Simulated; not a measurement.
# O8V4, LDA: a self-consistent calculation at fixed positions

Program: an electronic-structure code (development build), plane waves with its own PAW datasets. The cell matches entry 1521122 of the Crystallography Open Database, at 1.000 times its volume per atom.

## Input

Lengths are in Å, energies in eV and positions fractional. Keys for the starting density, mixing and convergence are left out.

```yaml
crystal:
  lattice:
    - [4.5415, 2.8815, 0.0]
    - [4.5415, -2.8815, 0.0]
    - [0.02373, 0.0, -4.53194]
  atoms:
    - { symbol: O, position: [0.122, 0.122, 0.221] }
    - { symbol: O, position: [0.878, 0.878, 0.779] }
    - { symbol: V, position: [0.265, 0.735, 0.0] }
    - { symbol: V, position: [0.735, 0.265, 0.0] }
    - { symbol: V, position: [0.24, 0.24, 0.493] }
    - { symbol: V, position: [0.76, 0.76, 0.507] }
    - { symbol: O, position: [0.371, 0.901, 0.693] }
    - { symbol: O, position: [0.099, 0.629, 0.307] }
    - { symbol: O, position: [0.629, 0.099, 0.307] }
    - { symbol: O, position: [0.901, 0.371, 0.693] }
    - { symbol: O, position: [0.608, 0.608, 0.202] }
    - { symbol: O, position: [0.392, 0.392, 0.798] }
kpoints:
  mp_grid: { grid: [4, 4, 4], shift: [0.5, 0.5, 0.5] }
magnetization:
  spin_polarized: false
scf:
  occupations: { method: fermi_dirac }
  lower_state_search: "off"
hamiltonian:
  pseudopotentials: { kind: paw }
  xc: lda
basis:
  ecutwfc: 420
```

## Result

- Free energy: -15891.7963 eV per cell, -1324.3164 eV per atom (its zero depends on the PAW datasets)
- Energy extrapolated to zero smearing: -15891.6613 eV per cell
- Valence electrons: 100
- k-points at the start of the run: 20
- Spin: not polarised

Electrons near each atom are the smooth valence density's integral over a sphere (radii in Å: O 0.95, V 1.40). The spheres may overlap, only waves up to 11 Å⁻¹ are summed, and the values aren't ionic charges.

| Atom | Electrons |
|---|---|
| O 1 | 5.77 |
| O 2 | 5.77 |
| V 3 | 13.29 |
| V 4 | 13.29 |
| V 5 | 14.00 |
| V 6 | 14.00 |
| O 7 | 5.71 |
| O 8 | 5.71 |
| O 9 | 5.71 |
| O 10 | 5.71 |
| O 11 | 5.71 |
| O 12 | 5.71 |

Long-wave Fourier components of the smooth valence density, as its integral over the cell times exp(-iG·r), in electrons:

| h k l | d, Å | Re | Im |
|---|---|---|---|
| 1 1 0 | 4.541 | -0.10 | 0.00 |
| 0 0 1 | 4.532 | -2.35 | 0.00 |
| 0 1 1 | 3.321 | -4.46 | 0.00 |
| 1 0 1 | 3.321 | -4.46 | 0.00 |
| 0 1 -1 | 3.312 | -3.90 | 0.00 |
| 1 0 -1 | 3.312 | -3.90 | 0.00 |
| 1 1 1 | 3.216 | 34.9 | 0.00 |
| 1 1 -1 | 3.200 | 36.0 | 0.00 |
| 1 -1 0 | 2.881 | 0.56 | 0.00 |
| 1 2 0 | 2.680 | -7.46 | 0.00 |
| 2 1 0 | 2.680 | -7.46 | 0.00 |
| 0 2 0 | 2.433 | -23.5 | 0.00 |
| 2 0 0 | 2.433 | -23.5 | 0.00 |
| 1 -1 1 | 2.432 | -18.7 | 0.00 |

This state isn't known to be the ground state.
